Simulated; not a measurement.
# Cr2O4H2, revPBE +U: a self-consistent calculation at fixed positions

Program: an electronic-structure code (development build), plane waves with its own PAW datasets. The cell matches entry 9012128 of the Crystallography Open Database, at 1.001 times its volume per atom.

## Input

Lengths are in Å, energies in eV and positions fractional. Keys for the starting density, mixing and convergence are left out.

```yaml
crystal:
  lattice:
    - [4.87498089, 0.0, 0.0]
    - [0.0, 4.33376097, 0.0]
    - [0.0, 0.0, 2.96420447]
  atoms:
    - { symbol: Cr, position: [0.0, 0.2384, 0.0], spin: 3, spin_axis: [0.0, 0.0, 1.0] }
    - { symbol: Cr, position: [0.5, 0.7616, 0.5], spin: -3, spin_axis: [0.0, 0.0, 1.0] }
    - { symbol: O, position: [0.3205, 0.4816, 0.0] }
    - { symbol: O, position: [0.8205, 0.5184, 0.5] }
    - { symbol: O, position: [0.6207, 0.9925, 0.0] }
    - { symbol: O, position: [0.1207, 0.0075, 0.5] }
    - { symbol: H, position: [0.5093, 0.2044, 0.0] }
    - { symbol: H, position: [0.0093, 0.7956, 0.5] }
kpoints:
  mp_grid: { grid: [4, 4, 6], shift: [0.5, 0.0, 0.5] }
magnetization:
  noncollinear: true
  spin_orbit: false
scf:
  occupations: { method: fermi_dirac }
hamiltonian:
  pseudopotentials: { kind: paw }
  xc: revpbe
  hubbard:
    projectors: all-electron-ortho-atomic
    sites: [{ species: Cr, l: d, u_eff: 5.3 }]
basis:
  ecutwfc: 420
```

## Result

- Free energy: -9064.7337 eV per cell, -1133.0917 eV per atom (its zero depends on the PAW datasets)
- Energy extrapolated to zero smearing: -9064.7337 eV per cell
- Valence electrons: 54
- k-points at the start of the run: 96 (the crystal's symmetry wasn't imposed)
- Spin: spinor wavefunctions
- Total spin moment of the cell: about (0.0, 0.0, -6.0) μB

Electrons near each atom are the smooth valence density's integral over a sphere (radii in Å: Cr 1.40, O 0.95, H 0.66). The spheres may overlap, only waves up to 11 Å⁻¹ are summed, and the values aren't ionic charges. The spin moments are the program's own, under a smooth weight round each atom that overlaps its neighbours', so an atom can show some of a neighbour's spin and they needn't add up to the total.

| Atom | Electrons | Spin moment (x, y, z), μB |
|---|---|---|
| Cr 1 | 14.14 | 0.00, 0.00, -2.70 |
| Cr 2 | 14.14 | 0.00, 0.00, -2.70 |
| O 3 | 5.77 | 0.00, 0.00, -0.29 |
| O 4 | 5.77 | 0.00, 0.00, -0.29 |
| O 5 | 5.97 | 0.00, 0.00, -0.42 |
| O 6 | 5.97 | 0.00, 0.00, -0.42 |
| H 7 | 0.89 | 0.00, 0.00, -0.09 |
| H 8 | 0.89 | 0.00, 0.00, -0.09 |

Eigenvalues of the Hubbard occupation matrices (spin and orbital together):

- Cr 1 3d: 0.06 0.07 0.07 0.22 0.22 0.32 0.34 0.98 0.99 0.99
- Cr 2 3d: 0.06 0.07 0.07 0.22 0.22 0.32 0.34 0.98 0.99 0.99

Long-wave Fourier components of the smooth valence density, as the integral over the cell of the density times exp(-iG·r), in electrons:

| h k l | d, Å | Re | Im |
|---|---|---|---|
| 0 1 0 | 4.334 | 1.90 | 0.00 |
| 1 1 0 | 3.239 | -1.23 | -18.1 |
| 1 -1 0 | 3.239 | 1.23 | 18.1 |
| 1 0 1 | 2.533 | 6.38 | -1.69 |
| 1 0 -1 | 2.533 | 6.38 | -1.69 |
| 0 1 1 | 2.447 | 0.00 | -17.3 |
| 0 1 -1 | 2.447 | 0.00 | -17.3 |
| 2 0 0 | 2.438 | 12.3 | -1.82 |
| 1 1 1 | 2.187 | -1.25 | 10.9 |
| 1 1 -1 | 2.187 | -1.25 | 10.9 |
| 1 -1 1 | 2.187 | -1.25 | 10.9 |
| 1 -1 -1 | 2.187 | -1.25 | 10.9 |
| 0 2 0 | 2.167 | -1.45 | 0.00 |
| 2 1 0 | 2.124 | 5.78 | -11.7 |

This state isn't known to be the ground state.
